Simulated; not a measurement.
# SiTa2F6, a composed functional: a self-consistent calculation at fixed positions

Program: an electronic-structure code (development build), plane waves with its own PAW datasets. The cell is a known structure type with other elements put in, then strained and with its atoms displaced. It was generated, and needn't be a real material.

## Input

Lengths are in Å, energies in eV and positions fractional. Keys for the starting density, mixing and convergence are left out.

```yaml
crystal:
  lattice:
    - [3.141829, 5.287612, 0.014409]
    - [-3.15578, 5.295666, -0.016018]
    - [0.023674, -0.000723, 4.761436]
  atoms:
    - { symbol: Si, position: [0.970802, 0.02114, 0.00173] }
    - { symbol: Ta, position: [0.655234, 0.673829, 0.691736] }
    - { symbol: Ta, position: [0.363884, 0.317256, 0.300667] }
    - { symbol: F, position: [0.330767, 0.843505, 0.210192] }
    - { symbol: F, position: [0.850054, 0.287814, 0.226077] }
    - { symbol: F, position: [0.810417, 0.83995, 0.245506] }
    - { symbol: F, position: [0.137602, 0.14502, 0.720938] }
    - { symbol: F, position: [0.153018, 0.643929, 0.772237] }
    - { symbol: F, position: [0.680845, 0.132011, 0.766567] }
kpoints:
  mp_grid: { grid: [4, 4, 4], shift: [0.0, 0.0, 0.5] }
magnetization:
  spin_polarized: false
scf:
  occupations: { method: fermi_dirac }
  lower_state_search: "off"
hamiltonian:
  pseudopotentials: { kind: paw }
  xc:
    exchange: { pbe: { weight: 1.0, kappa: 0.959, mu: 0.1873 } }
    correlation: pbesol
basis:
  ecutwfc: 420
```

## Result

- Free energy: -25272.8199 eV per cell, -2808.0911 eV per atom (its zero depends on the PAW datasets)
- Energy extrapolated to zero smearing: -25272.5780 eV per cell
- Valence electrons: 72
- k-points at the start of the run: 32
- Spin: not polarised

Electrons near each atom are the smooth valence density's integral over a sphere (radii in Å: Si 1.40, Ta 1.40, F 0.96). The spheres may overlap, only waves up to 11 Å⁻¹ are summed, and the values aren't ionic charges.

| Atom | Electrons |
|---|---|
| Si 1 | 3.55 |
| Ta 2 | 10.45 |
| Ta 3 | 10.45 |
| F 4 | 6.59 |
| F 5 | 6.69 |
| F 6 | 6.60 |
| F 7 | 6.61 |
| F 8 | 6.57 |
| F 9 | 6.64 |

Long-wave Fourier components of the smooth valence density, as its integral over the cell times exp(-iG·r), in electrons:

| h k l | d, Å | Re | Im |
|---|---|---|---|
| 0 1 0 | 5.418 | 3.68 | -0.73 |
| 1 0 0 | 5.406 | -1.43 | 2.30 |
| 1 1 0 | 5.292 | 0.07 | 0.80 |
| 0 0 1 | 4.761 | -1.25 | -0.07 |
| 0 1 -1 | 3.592 | 8.05 | 2.56 |
| 1 0 1 | 3.588 | 1.68 | 2.64 |
| 0 1 1 | 3.561 | -0.91 | -0.23 |
| 1 0 -1 | 3.558 | 6.06 | -2.55 |
| 1 1 -1 | 3.540 | 2.72 | 1.41 |
| 1 1 1 | 3.539 | 8.01 | 0.36 |
| 1 -1 0 | 3.149 | 3.59 | 4.06 |
| 1 2 0 | 3.081 | 4.06 | -6.14 |
| 2 1 0 | 3.074 | 3.21 | -2.88 |
| 0 2 0 | 2.709 | -18.0 | -3.77 |

This state isn't known to be the ground state.
